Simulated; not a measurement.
# Sb4Ce2, r2SCAN: a self-consistent calculation at fixed positions

Program: an electronic-structure code (development build), plane waves with its own PAW datasets. The cell is a known structure type with other elements put in, at an estimated volume. It was generated, and needn't be a real material.

## Input

Lengths are in Å, energies in eV and positions fractional. Keys for the starting density, mixing and convergence are left out.

```yaml
crystal:
  lattice:
    - [0.0, 4.443991, 4.443991]
    - [4.443991, 0.0, 4.443991]
    - [4.443991, 4.443991, 0.0]
  atoms:
    - { symbol: Sb, position: [0.625, 0.625, 0.625] }
    - { symbol: Sb, position: [0.125, 0.625, 0.625] }
    - { symbol: Sb, position: [0.625, 0.625, 0.125] }
    - { symbol: Sb, position: [0.625, 0.125, 0.625] }
    - { symbol: Ce, position: [0.0, 0.0, 0.0] }
    - { symbol: Ce, position: [0.25, 0.25, 0.25] }
kpoints:
  mp_grid: { grid: [4, 4, 4], shift: [0.0, 0.0, 0.0] }
magnetization:
  spin_polarized: false
scf:
  occupations: { method: cold, width: 0.063 }
  lower_state_search: "off"
hamiltonian:
  pseudopotentials: { kind: paw }
  xc: r2scan
basis:
  ecutwfc: 500
```

## Result

- Free energy: -39176.9676 eV per cell, -6529.4946 eV per atom (its zero depends on the PAW datasets)
- Energy extrapolated to zero smearing: -39176.9688 eV per cell
- Valence electrons: 84
- k-points at the start of the run: 8
- Spin: not polarised

Electrons near each atom are the smooth valence density's integral over a sphere (radii in Å: Sb 1.40, Ce 1.40). The spheres may overlap, only waves up to 11 Å⁻¹ are summed, and the values aren't ionic charges.

| Atom | Electrons |
|---|---|
| Sb 1 | 13.09 |
| Sb 2 | 13.09 |
| Sb 3 | 13.09 |
| Sb 4 | 13.09 |
| Ce 5 | 9.27 |
| Ce 6 | 9.27 |

Long-wave Fourier components of the smooth valence density, as its integral over the cell times exp(-iG·r), in electrons:

| h k l | d, Å | Re | Im |
|---|---|---|---|
| 0 0 1 | 5.131 | -8.98 | 8.98 |
| 0 1 0 | 5.131 | -8.98 | 8.98 |
| 1 0 0 | 5.131 | -8.98 | 8.98 |
| 1 1 1 | 5.131 | -8.98 | -8.98 |
| 0 1 -1 | 3.142 | 9.61 | 0.00 |
| 1 0 -1 | 3.142 | 9.61 | 0.00 |
| 1 1 2 | 3.142 | 9.61 | 0.00 |
| 1 2 1 | 3.142 | 9.61 | 0.00 |
| 1 -1 0 | 3.142 | 9.61 | 0.00 |
| 2 1 1 | 3.142 | 9.61 | 0.00 |
| 0 1 2 | 2.680 | 15.1 | 15.1 |
| 0 2 1 | 2.680 | 15.1 | 15.1 |
| 1 0 2 | 2.680 | 15.1 | 15.1 |
| 1 1 -1 | 2.680 | 15.1 | -15.1 |

This state isn't known to be the ground state.
